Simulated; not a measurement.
# ZnHo, a composed functional: a self-consistent calculation at fixed positions

Program: an electronic-structure code (development build), plane waves with its own PAW datasets. The cell is a known structure type with other elements put in, then strained and with its atoms displaced. It was generated, and needn't be a real material.

## Input

Lengths are in Å, energies in eV and positions fractional. Keys for the starting density, mixing and convergence are left out.

```yaml
crystal:
  lattice:
    - [3.600573, 0.067219, 0.096309]
    - [0.067219, 3.695626, 0.12116]
    - [0.096309, 0.12116, 3.580461]
  atoms:
    - { symbol: Zn, position: [0.535381, 0.56558, 0.451991] }
    - { symbol: Ho, position: [0.989685, 0.98963, 0.897273] }
kpoints:
  mp_grid: { grid: [5, 5, 5], shift: [0.0, 0.0, 0.5] }
magnetization:
  spin_polarized: false
scf:
  occupations: { method: fermi_dirac, width: 0.0911 }
  lower_state_search: "off"
hamiltonian:
  pseudopotentials: { kind: paw }
  xc: { exchange: rpw86, correlation: pbe }
basis:
  ecutwfc: 420
```

## Result

- Free energy: -14732.3820 eV per cell, -7366.1910 eV per atom (its zero depends on the PAW datasets)
- Energy extrapolated to zero smearing: -14732.1040 eV per cell
- Valence electrons: 33
- k-points at the start of the run: 63
- Spin: not polarised

Electrons near each atom are the smooth valence density's integral over a sphere (radii in Å: Zn 1.40, Ho 1.40). The spheres may overlap, only waves up to 11 Å⁻¹ are summed, and the values aren't ionic charges.

| Atom | Electrons |
|---|---|
| Zn 1 | 11.27 |
| Ho 2 | 18.97 |

Long-wave Fourier components of the smooth valence density, as its integral over the cell times exp(-iG·r), in electrons:

| h k l | d, Å | Re | Im |
|---|---|---|---|
| 0 1 0 | 3.688 | 6.70 | 4.78 |
| 1 0 0 | 3.595 | 6.04 | 3.04 |
| 0 0 1 | 3.571 | 3.20 | 6.33 |
| 0 1 1 | 2.653 | 17.2 | 7.22 |
| 1 1 0 | 2.619 | 18.4 | -3.00 |
| 1 0 1 | 2.602 | 17.0 | 8.57 |
| 1 -1 0 | 2.531 | 19.4 | 1.43 |
| 0 1 -1 | 2.486 | 15.5 | -11.4 |
| 1 0 -1 | 2.470 | 16.2 | -10.2 |
| 1 1 1 | 2.202 | 1.14 | 9.65 |
| 1 -1 -1 | 2.073 | 1.46 | -5.24 |
| 1 -1 1 | 2.057 | 2.15 | 2.85 |
| 1 1 -1 | 2.032 | 4.63 | 0.38 |
| 0 2 0 | 1.844 | 12.4 | -3.24 |

This state isn't known to be the ground state.
